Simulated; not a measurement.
# Pb4O2F2Cl2, a composed functional: a self-consistent calculation at fixed positions

Program: an electronic-structure code (development build), plane waves with its own PAW datasets. The cell is strained, with displaced atoms. It was generated, and needn't be a real material.

## Input

Lengths are in Å, energies in eV and positions fractional. Keys for the starting density, mixing and convergence are left out.

```yaml
crystal:
  lattice:
    - [-5.741287, -0.023666, -0.029505]
    - [-0.023666, -5.756741, 0.010777]
    - [0.044174, 2.866558, 6.298831]
  atoms:
    - { symbol: Pb, position: [0.785743, 0.923037, 0.315309] }
    - { symbol: Pb, position: [0.269457, 0.351605, 0.287266] }
    - { symbol: Pb, position: [0.757452, 0.611957, 0.699316] }
    - { symbol: Pb, position: [0.198255, 0.087923, 0.719748] }
    - { symbol: O, position: [0.023881, 0.276151, 0.525253] }
    - { symbol: O, position: [0.972133, 0.754761, 0.50675] }
    - { symbol: F, position: [0.502901, 0.177018, 0.473601] }
    - { symbol: F, position: [0.472722, 0.73803, 0.466219] }
    - { symbol: Cl, position: [0.772828, 0.252714, 0.983974] }
    - { symbol: Cl, position: [0.2027, 0.799889, 0.023128] }
kpoints:
  mp_grid: { grid: [3, 4, 3], shift: [0.5, 0.5, 0.5] }
magnetization:
  spin_polarized: false
scf:
  occupations: { method: fermi_dirac, width: 0.1408 }
  lower_state_search: "off"
hamiltonian:
  pseudopotentials: { kind: paw }
  xc: { exchange: r2scan, correlation: pbe }
basis:
  ecutwfc: 500
```

## Result

- Free energy: -52606.0601 eV per cell, -5260.6060 eV per atom (its zero depends on the PAW datasets)
- Energy extrapolated to zero smearing: -52606.0600 eV per cell
- Valence electrons: 96
- k-points at the start of the run: 18
- Spin: not polarised

Electrons near each atom are the smooth valence density's integral over a sphere (radii in Å: Pb 1.40, O 0.95, F 0.96, Cl 1.28). The spheres may overlap, only waves up to 11 Å⁻¹ are summed, and the values aren't ionic charges.

| Atom | Electrons |
|---|---|
| Pb 1 | 11.97 |
| Pb 2 | 11.79 |
| Pb 3 | 11.83 |
| Pb 4 | 11.87 |
| O 5 | 5.68 |
| O 6 | 5.70 |
| F 7 | 6.78 |
| F 8 | 6.74 |
| Cl 9 | 6.22 |
| Cl 10 | 6.23 |

Long-wave Fourier components of the smooth valence density, as its integral over the cell times exp(-iG·r), in electrons:

| h k l | d, Å | Re | Im |
|---|---|---|---|
| 0 0 1 | 6.304 | -25.5 | -1.16 |
| 1 0 0 | 5.741 | 5.89 | -0.27 |
| 0 1 0 | 5.244 | 7.48 | -1.82 |
| 0 1 -1 | 5.229 | 0.97 | -0.07 |
| 1 0 -1 | 4.266 | 4.68 | -7.69 |
| 1 0 1 | 4.223 | 0.44 | 3.98 |
| 1 1 -1 | 3.889 | -12.4 | -2.23 |
| 1 1 0 | 3.878 | -11.6 | -1.53 |
| 1 -1 0 | 3.866 | 15.8 | -2.93 |
| 1 -1 1 | 3.843 | 9.60 | -3.46 |
| 0 1 1 | 3.401 | -3.14 | -3.49 |
| 0 1 -2 | 3.388 | -1.46 | -1.42 |
| 0 0 2 | 3.152 | 0.93 | 3.66 |
| 1 1 -2 | 2.935 | 28.6 | 1.39 |

This state isn't known to be the ground state.
